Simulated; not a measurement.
# SmO6Ba2Re, BLYP: a self-consistent calculation at fixed positions

Program: an electronic-structure code (development build), plane waves with its own PAW datasets. The cell is a slab in vacuum. It was generated, and needn't be a real material.

## Input

Lengths are in Å, energies in eV and positions fractional. Keys for the starting density, mixing and convergence are left out.

```yaml
crystal:
  lattice:
    - [5.886105, 0.0, 0.0]
    - [-0.001625, -5.87679, 0.0]
    - [0.0, 0.0, 19.3097092]
  atoms:
    - { symbol: Sm, position: [0.137385, 0.876592, 0.55980694], spin: 5.0 }
    - { symbol: O, position: [0.117937, 0.885583, 0.44283747] }
    - { symbol: O, position: [0.403111, 0.64125, 0.55555259] }
    - { symbol: O, position: [0.650251, 0.392181, 0.44714666] }
    - { symbol: O, position: [0.889306, 0.12119, 0.5491968] }
    - { symbol: O, position: [0.89138, 0.600521, 0.55114186] }
    - { symbol: O, position: [0.397036, 0.126727, 0.55164014] }
    - { symbol: Ba, position: [0.128572, 0.37797, 0.44019306] }
    - { symbol: Ba, position: [0.645535, 0.87844, 0.44168791] }
    - { symbol: Re, position: [0.619426, 0.369817, 0.55803114], spin: -2.0 }
kpoints:
  mp_grid: { grid: [3, 3, 1], shift: [0.0, 0.5, 0.0] }
magnetization:
  spin_polarized: true
scf:
  occupations: { method: gaussian, width: 0.0701 }
hamiltonian:
  pseudopotentials: { kind: paw }
  xc: blyp
efield:
  axis: 3
  dipole_correction: true
basis:
  ecutwfc: 420
```

## Result

- Free energy: -34516.6071 eV per cell, -3451.6607 eV per atom (its zero depends on the PAW datasets)
- Energy extrapolated to zero smearing: -34516.6065 eV per cell
- Valence electrons: 87
- k-points at the start of the run: 5
- Spin: collinear
- Total spin moment of the cell: about 3.0 μB

Electrons near each atom are the smooth valence density's integral over a sphere (radii in Å: Sm 1.40, O 0.95, Ba 1.40, Re 1.40). The spheres may overlap, only waves up to 11 Å⁻¹ are summed, and the values aren't ionic charges. The spin moments are the program's own, from other spheres that don't overlap.

| Atom | Electrons | Spin moment, μB |
|---|---|---|
| Sm 1 | 14.17 | 4.65 |
| O 2 | 5.57 | -0.06 |
| O 3 | 5.67 | -0.10 |
| O 4 | 5.54 | -0.03 |
| O 5 | 5.66 | -0.11 |
| O 6 | 5.64 | -0.11 |
| O 7 | 5.71 | -0.07 |
| Ba 8 | 7.32 | 0.00 |
| Ba 9 | 7.33 | 0.00 |
| Re 10 | 13.49 | -0.76 |

Long-wave Fourier components of the smooth valence density, as its integral over the cell times exp(-iG·r), in electrons:

| h k l | d, Å | Re | Im |
|---|---|---|---|
| 0 0 1 | 19.310 | -80.4 | 7.69 |
| 0 0 2 | 9.655 | 62.3 | -14.3 |
| 0 0 3 | 6.437 | -37.3 | 19.0 |
| 1 0 0 | 5.886 | 0.72 | 0.27 |
| 0 1 0 | 5.877 | 0.77 | 0.27 |
| 1 0 1 | 5.630 | 0.14 | -1.45 |
| 1 0 -1 | 5.630 | -1.41 | 0.65 |
| 0 1 1 | 5.622 | -0.78 | 0.01 |
| 0 1 -1 | 5.622 | -0.60 | -0.27 |
| 1 0 2 | 5.026 | -1.02 | 2.58 |
| 1 0 -2 | 5.026 | 1.83 | -1.07 |
| 0 1 2 | 5.020 | 0.62 | -0.55 |
| 0 1 -2 | 5.020 | 0.34 | 0.08 |
| 0 0 4 | 4.827 | 11.0 | -21.0 |

This state isn't known to be the ground state. An open f shell has many self-consistent states, and a run often ends in a higher one.
